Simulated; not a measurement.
# O4Na2Tl2, r2SCAN: a self-consistent calculation at fixed positions

Program: an electronic-structure code (development build), plane waves with its own PAW datasets. The cell is a slab in vacuum. It was generated, and needn't be a real material.

## Input

Lengths are in Å, energies in eV and positions fractional. Keys for the starting density, mixing and convergence are left out.

```yaml
crystal:
  lattice:
    - [3.398558, 0.0, 0.0]
    - [-1.677348, 5.687373, 0.0]
    - [0.0, 0.0, 21.75352478]
  atoms:
    - { symbol: O, position: [0.436306, 0.706919, 0.4147321] }
    - { symbol: O, position: [0.874521, 0.630877, 0.54467269] }
    - { symbol: O, position: [0.155726, 0.148033, 0.48568722] }
    - { symbol: O, position: [0.62284, 0.073519, 0.60925873] }
    - { symbol: Na, position: [0.800868, 0.452062, 0.44866671] }
    - { symbol: Na, position: [0.265517, 0.372257, 0.58040275] }
    - { symbol: Tl, position: [0.064102, 0.016188, 0.39074128] }
    - { symbol: Tl, position: [0.514086, 0.884634, 0.51778074] }
kpoints:
  mp_grid: { grid: [6, 3, 1], shift: [0.0, 0.5, 0.0] }
magnetization:
  spin_polarized: false
scf:
  occupations: { method: fermi_dirac }
  lower_state_search: "off"
hamiltonian:
  pseudopotentials: { kind: paw }
  xc: r2scan
efield:
  axis: 3
  dipole_correction: true
  amplitude: 0.006
basis:
  ecutwfc: 500
```

## Result

- Free energy: -28163.0097 eV per cell, -3520.3762 eV per atom (its zero depends on the PAW datasets)
- Energy extrapolated to zero smearing: -28162.8437 eV per cell
- Valence electrons: 68
- k-points at the start of the run: 10
- Spin: not polarised

Electrons near each atom are the smooth valence density's integral over a sphere (radii in Å: O 0.95, Na 1.40, Tl 1.40). The spheres may overlap, only waves up to 11 Å⁻¹ are summed, and the values aren't ionic charges.

| Atom | Electrons |
|---|---|
| O 1 | 5.50 |
| O 2 | 5.53 |
| O 3 | 5.58 |
| O 4 | 5.34 |
| Na 5 | 8.40 |
| Na 6 | 8.32 |
| Tl 7 | 11.22 |
| Tl 8 | 11.20 |

Long-wave Fourier components of the smooth valence density, as its integral over the cell times exp(-iG·r), in electrons:

| h k l | d, Å | Re | Im |
|---|---|---|---|
| 0 0 1 | 21.753 | -60.3 | -3.29 |
| 0 0 2 | 10.877 | 40.7 | 4.44 |
| 0 0 3 | 7.251 | -17.0 | -2.79 |
| 0 1 0 | 5.687 | 8.20 | 0.42 |
| 0 1 1 | 5.502 | -2.50 | -4.34 |
| 0 1 -1 | 5.502 | -9.27 | 2.25 |
| 0 0 4 | 5.438 | -2.02 | -0.51 |
| 0 1 2 | 5.040 | -4.45 | 7.18 |
| 0 1 -2 | 5.040 | 5.63 | -2.07 |
| 0 1 3 | 4.475 | 7.79 | -7.28 |
| 0 1 -3 | 4.475 | -0.05 | -0.88 |
| 0 0 5 | 4.351 | 11.6 | 3.50 |
| 0 1 4 | 3.931 | -4.16 | 4.55 |
| 0 1 -4 | 3.931 | -3.99 | 5.01 |

This state isn't known to be the ground state.
